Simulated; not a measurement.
# Zr2In2Au4, a composed functional: a self-consistent calculation at fixed positions

Program: an electronic-structure code (development build), plane waves with its own PAW datasets. The cell is a known structure type with other elements put in, at an estimated volume, with no exact symmetry. It was generated, and needn't be a real material.

## Input

Lengths are in Å, energies in eV and positions fractional. Keys for the starting density, mixing and convergence are left out.

```yaml
crystal:
  lattice:
    - [-3.40266463, 0.02463598, 3.407937]
    - [3.45417402, 0.01564897, 3.45944639]
    - [-0.00898701, 6.58904601, 0.04028394]
  atoms:
    - { symbol: Zr, position: [0.962965, 0.025987, 0.504255] }
    - { symbol: Zr, position: [0.559114, 0.493507, 0.017914] }
    - { symbol: In, position: [0.986744, 0.03796, 0.011128] }
    - { symbol: In, position: [0.488804, 0.54974, 0.49723] }
    - { symbol: Au, position: [0.992156, 0.532868, 0.267503] }
    - { symbol: Au, position: [0.527843, 0.962016, 0.79707] }
    - { symbol: Au, position: [0.94045, 0.52515, 0.70947] }
    - { symbol: Au, position: [0.489543, 0.013329, 0.221818] }
kpoints:
  mp_grid: { grid: [4, 4, 3], shift: [0.0, 0.0, 0.0] }
magnetization:
  spin_polarized: false
scf:
  occupations: { method: fermi_dirac }
  lower_state_search: "off"
hamiltonian:
  pseudopotentials: { kind: paw }
  xc: { exchange: r2scan, correlation: pbe }
basis:
  ecutwfc: 500
```

## Result

- Free energy: -72261.3723 eV per cell, -9032.6715 eV per atom (its zero depends on the PAW datasets)
- Energy extrapolated to zero smearing: -72261.3185 eV per cell
- Valence electrons: 126
- k-points at the start of the run: 26
- Spin: not polarised

Electrons near each atom are the smooth valence density's integral over a sphere (radii in Å: Zr 1.40, In 1.40, Au 1.40). The spheres may overlap, only waves up to 11 Å⁻¹ are summed, and the values aren't ionic charges.

| Atom | Electrons |
|---|---|
| Zr 1 | 9.93 |
| Zr 2 | 10.08 |
| In 3 | 11.59 |
| In 4 | 11.58 |
| Au 5 | 18.07 |
| Au 6 | 18.07 |
| Au 7 | 18.09 |
| Au 8 | 18.07 |

Long-wave Fourier components of the smooth valence density, as its integral over the cell times exp(-iG·r), in electrons:

| h k l | d, Å | Re | Im |
|---|---|---|---|
| 0 0 1 | 6.589 | 1.73 | -2.79 |
| 0 1 0 | 4.889 | 0.11 | 6.99 |
| 1 0 0 | 4.816 | -0.48 | 13.5 |
| 0 1 1 | 3.938 | 10.4 | -4.08 |
| 0 1 -1 | 3.914 | 17.9 | -4.30 |
| 1 0 1 | 3.907 | -14.8 | 1.39 |
| 1 0 -1 | 3.869 | -0.19 | 1.80 |
| 1 1 0 | 3.433 | -22.1 | -6.45 |
| 1 -1 0 | 3.428 | -20.6 | -0.97 |
| 0 0 2 | 3.294 | -16.9 | -3.43 |
| 1 1 1 | 3.060 | 3.40 | -1.86 |
| 1 -1 1 | 3.045 | -4.95 | -0.64 |
| 1 -1 -1 | 3.038 | 2.26 | -3.77 |
| 1 1 -1 | 3.030 | -6.46 | -1.14 |

This state isn't known to be the ground state.
